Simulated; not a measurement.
# SnHgK2Se4, PBE: a self-consistent calculation at fixed positions

Program: an electronic-structure code (development build), plane waves with its own PAW datasets. The cell matches entry 1535475 of the Crystallography Open Database, at 0.981 times its volume per atom.

## Input

Lengths are in Å, energies in eV and positions fractional. Keys for the starting density, mixing and convergence are left out.

```yaml
crystal:
  lattice:
    - [-4.008404, 4.008404, 3.452759]
    - [4.008404, -4.008404, 3.452759]
    - [4.008404, 4.008404, -3.452759]
  atoms:
    - { symbol: Sn, position: [0.5, 0.5, 0.0] }
    - { symbol: Hg, position: [0.0, 0.0, 0.0] }
    - { symbol: K, position: [0.5, 0.0, 0.5] }
    - { symbol: K, position: [0.0, 0.5, 0.5] }
    - { symbol: Se, position: [0.5641, 0.5641, 0.6556] }
    - { symbol: Se, position: [0.4359, 0.0915, 0.0] }
    - { symbol: Se, position: [0.9085, 0.9085, 0.3444] }
    - { symbol: Se, position: [0.0915, 0.4359, 0.0] }
kpoints:
  mp_grid: { grid: [4, 4, 3], shift: [0.5, 0.5, 0.0] }
magnetization:
  spin_polarized: false
scf:
  occupations: { method: fermi_dirac }
  lower_state_search: "off"
hamiltonian:
  pseudopotentials: { kind: paw }
  xc: pbe
basis:
  ecutwfc: 420
```

## Result

- Free energy: -44795.1786 eV per cell, -5599.3973 eV per atom (its zero depends on the PAW datasets)
- Energy extrapolated to zero smearing: -44795.1786 eV per cell
- Valence electrons: 116
- k-points at the start of the run: 16
- Spin: not polarised

Electrons near each atom are the smooth valence density's integral over a sphere (radii in Å: Sn 1.40, Hg 1.40, K 1.40, Se 1.40). The spheres may overlap, only waves up to 11 Å⁻¹ are summed, and the values aren't ionic charges.

| Atom | Electrons |
|---|---|
| Sn 1 | 12.33 |
| Hg 2 | 18.60 |
| K 3 | 7.82 |
| K 4 | 7.82 |
| Se 5 | 15.03 |
| Se 6 | 15.03 |
| Se 7 | 15.03 |
| Se 8 | 15.03 |

Long-wave Fourier components of the smooth valence density, as its integral over the cell times exp(-iG·r), in electrons:

| h k l | d, Å | Re | Im |
|---|---|---|---|
| 0 0 1 | 5.669 | 26.8 | 0.00 |
| 1 -1 0 | 5.669 | 26.8 | 0.00 |
| 0 1 0 | 5.232 | 3.37 | 0.00 |
| 0 1 -1 | 5.232 | 3.37 | 0.00 |
| 1 0 0 | 5.232 | 3.37 | 0.00 |
| 1 0 -1 | 5.232 | 3.37 | 0.00 |
| 1 -1 1 | 4.008 | 9.01 | 0.00 |
| 1 -1 -1 | 4.008 | 9.01 | 0.00 |
| 1 1 -1 | 3.453 | -12.8 | 0.00 |
| 0 1 1 | 3.182 | 5.63 | -33.0 |
| 0 1 -2 | 3.182 | 5.63 | -33.0 |
| 1 0 1 | 3.182 | 5.63 | -33.0 |
| 1 0 -2 | 3.182 | 5.63 | -33.0 |
| 1 -2 0 | 3.182 | 5.63 | -33.0 |

This state isn't known to be the ground state.
